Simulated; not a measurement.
# Pb2Sb2O4C2, a composed functional: a self-consistent calculation at fixed positions

Program: an electronic-structure code (development build), plane waves with its own PAW datasets. The cell is a known structure type with other elements put in, then strained and with its atoms displaced. It was generated, and needn't be a real material.

## Input

Lengths are in Å, energies in eV and positions fractional. Keys for the starting density, mixing and convergence are left out.

```yaml
crystal:
  lattice:
    - [5.082268, -0.006699, -0.075904]
    - [2.548455, -5.849703, -0.152645]
    - [0.073804, -0.102058, -5.154005]
  atoms:
    - { symbol: Pb, position: [0.371714, 0.246959, 0.752875] }
    - { symbol: Pb, position: [0.596903, 0.772061, 0.228021] }
    - { symbol: Sb, position: [0.068766, 0.85482, 0.759255] }
    - { symbol: Sb, position: [0.908183, 0.171282, 0.24649] }
    - { symbol: O, position: [0.240656, 0.995157, 0.99977] }
    - { symbol: O, position: [0.791059, 0.969804, 0.51414] }
    - { symbol: O, position: [0.801043, 0.992204, 0.01525] }
    - { symbol: O, position: [0.220026, 0.009031, 0.504128] }
    - { symbol: C, position: [0.734451, 0.515972, 0.742367] }
    - { symbol: C, position: [0.257111, 0.508633, 0.251243] }
kpoints:
  mp_grid: { grid: [4, 3, 4], shift: [0.0, 0.5, 0.5] }
magnetization:
  spin_polarized: false
scf:
  occupations: { method: fermi_dirac }
  lower_state_search: "off"
hamiltonian:
  pseudopotentials: { kind: paw }
  xc: { exchange: { rpw86: 0.68, pbe: 0.32 }, correlation: lda }
basis:
  ecutwfc: 420
```

## Result

- Free energy: -40091.2912 eV per cell, -4009.1291 eV per atom (its zero depends on the PAW datasets)
- Energy extrapolated to zero smearing: -40091.1895 eV per cell
- Valence electrons: 90
- k-points at the start of the run: 24
- Spin: not polarised

Electrons near each atom are the smooth valence density's integral over a sphere (radii in Å: Pb 1.40, Sb 1.40, O 0.95, C 1.06). The spheres may overlap, only waves up to 11 Å⁻¹ are summed, and the values aren't ionic charges.

| Atom | Electrons |
|---|---|
| Pb 1 | 11.93 |
| Pb 2 | 12.02 |
| Sb 3 | 14.26 |
| Sb 4 | 13.57 |
| O 5 | 5.94 |
| O 6 | 5.94 |
| O 7 | 6.02 |
| O 8 | 5.92 |
| C 9 | 3.17 |
| C 10 | 3.17 |

Long-wave Fourier components of the smooth valence density, as its integral over the cell times exp(-iG·r), in electrons:

| h k l | d, Å | Re | Im |
|---|---|---|---|
| 0 1 0 | 5.843 | 30.4 | 0.54 |
| 0 0 1 | 5.149 | 2.42 | 0.21 |
| 1 1 0 | 4.662 | 8.94 | -0.90 |
| 1 0 0 | 4.656 | 8.32 | -0.45 |
| 0 1 1 | 3.941 | 1.52 | 1.58 |
| 0 1 -1 | 3.790 | 0.29 | 0.60 |
| 1 1 1 | 3.532 | -15.4 | -1.47 |
| 1 0 1 | 3.473 | 14.7 | 1.64 |
| 1 0 -1 | 3.435 | -15.9 | -1.36 |
| 1 1 -1 | 3.385 | 16.1 | 0.11 |
| 1 2 0 | 3.094 | 12.6 | -0.39 |
| 1 -1 0 | 3.089 | 15.4 | 1.01 |
| 0 2 0 | 2.921 | 0.32 | 4.06 |
| 1 2 1 | 2.711 | -27.6 | 1.64 |

This state isn't known to be the ground state.
